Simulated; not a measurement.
# ZrB12, a composed functional: a self-consistent calculation at fixed positions

Program: an electronic-structure code (development build), plane waves with its own PAW datasets. The cell is a slab in vacuum. It was generated, and needn't be a real material.

## Input

Lengths are in Å, energies in eV and positions fractional. Keys for the starting density, mixing and convergence are left out.

```yaml
crystal:
  lattice:
    - [5.301585, 0.0, 0.0]
    - [2.642207, 4.583726, 0.0]
    - [0.0, 0.0, 14.072322]
  atoms:
    - { symbol: Zr, position: [0.217702, 0.224937, 0.204901] }
    - { symbol: B, position: [0.673025, 0.674966, 0.156716] }
    - { symbol: B, position: [0.671236, 0.332577, 0.156838] }
    - { symbol: B, position: [0.893175, 0.209903, 0.053439] }
    - { symbol: B, position: [0.890495, 0.55218, 0.049786] }
    - { symbol: B, position: [0.789705, 0.766576, 0.25738] }
    - { symbol: B, position: [0.212703, 0.560791, 0.053184] }
    - { symbol: B, position: [0.213734, 0.899734, 0.053256] }
    - { symbol: B, position: [0.791586, 0.113717, 0.255021] }
    - { symbol: B, position: [0.109759, 0.779883, 0.256554] }
    - { symbol: B, position: [0.551974, 0.900131, 0.054557] }
    - { symbol: B, position: [0.549555, 0.221366, 0.053916] }
    - { symbol: B, position: [0.350386, 0.664226, 0.159073] }
kpoints:
  mp_grid: { grid: [4, 4, 1], shift: [0.0, 0.0, 0.0] }
magnetization:
  spin_polarized: false
scf:
  occupations: { method: fermi_dirac }
  lower_state_search: "off"
hamiltonian:
  pseudopotentials: { kind: paw }
  xc: { exchange: r2scan, correlation: pbesol }
basis:
  ecutwfc: 500
```

## Result

- Free energy: -6082.0704 eV per cell, -467.8516 eV per atom (its zero depends on the PAW datasets)
- Energy extrapolated to zero smearing: -6081.9857 eV per cell
- Valence electrons: 48
- k-points at the start of the run: 10
- Spin: not polarised

Electrons near each atom are the smooth valence density's integral over a sphere (radii in Å: Zr 1.40, B 1.15). The spheres may overlap, only waves up to 11 Å⁻¹ are summed, and the values aren't ionic charges.

| Atom | Electrons |
|---|---|
| Zr 1 | 9.76 |
| B 2 | 3.42 |
| B 3 | 3.43 |
| B 4 | 3.20 |
| B 5 | 3.08 |
| B 6 | 2.94 |
| B 7 | 3.09 |
| B 8 | 3.17 |
| B 9 | 2.95 |
| B 10 | 2.99 |
| B 11 | 3.18 |
| B 12 | 3.18 |
| B 13 | 3.36 |

Long-wave Fourier components of the smooth valence density, as its integral over the cell times exp(-iG·r), in electrons:

| h k l | d, Å | Re | Im |
|---|---|---|---|
| 0 0 1 | 14.072 | 24.1 | -32.5 |
| 0 0 2 | 7.036 | -7.11 | -21.6 |
| 0 0 3 | 4.691 | -5.12 | -0.02 |
| 1 0 0 | 4.593 | 1.43 | -3.50 |
| 1 1 0 | 4.586 | -3.51 | -1.48 |
| 0 1 0 | 4.584 | 0.81 | -3.72 |
| 1 0 1 | 4.366 | -4.45 | -3.03 |
| 1 0 -1 | 4.366 | 2.19 | 0.25 |
| 1 1 1 | 4.360 | -1.81 | 1.58 |
| 1 1 -1 | 4.360 | 0.33 | -5.32 |
| 0 1 1 | 4.358 | -4.47 | -2.66 |
| 0 1 -1 | 4.358 | 2.43 | -0.58 |
| 1 0 2 | 3.846 | -4.83 | 4.78 |
| 1 0 -2 | 3.846 | 0.25 | 0.99 |

This state isn't known to be the ground state.
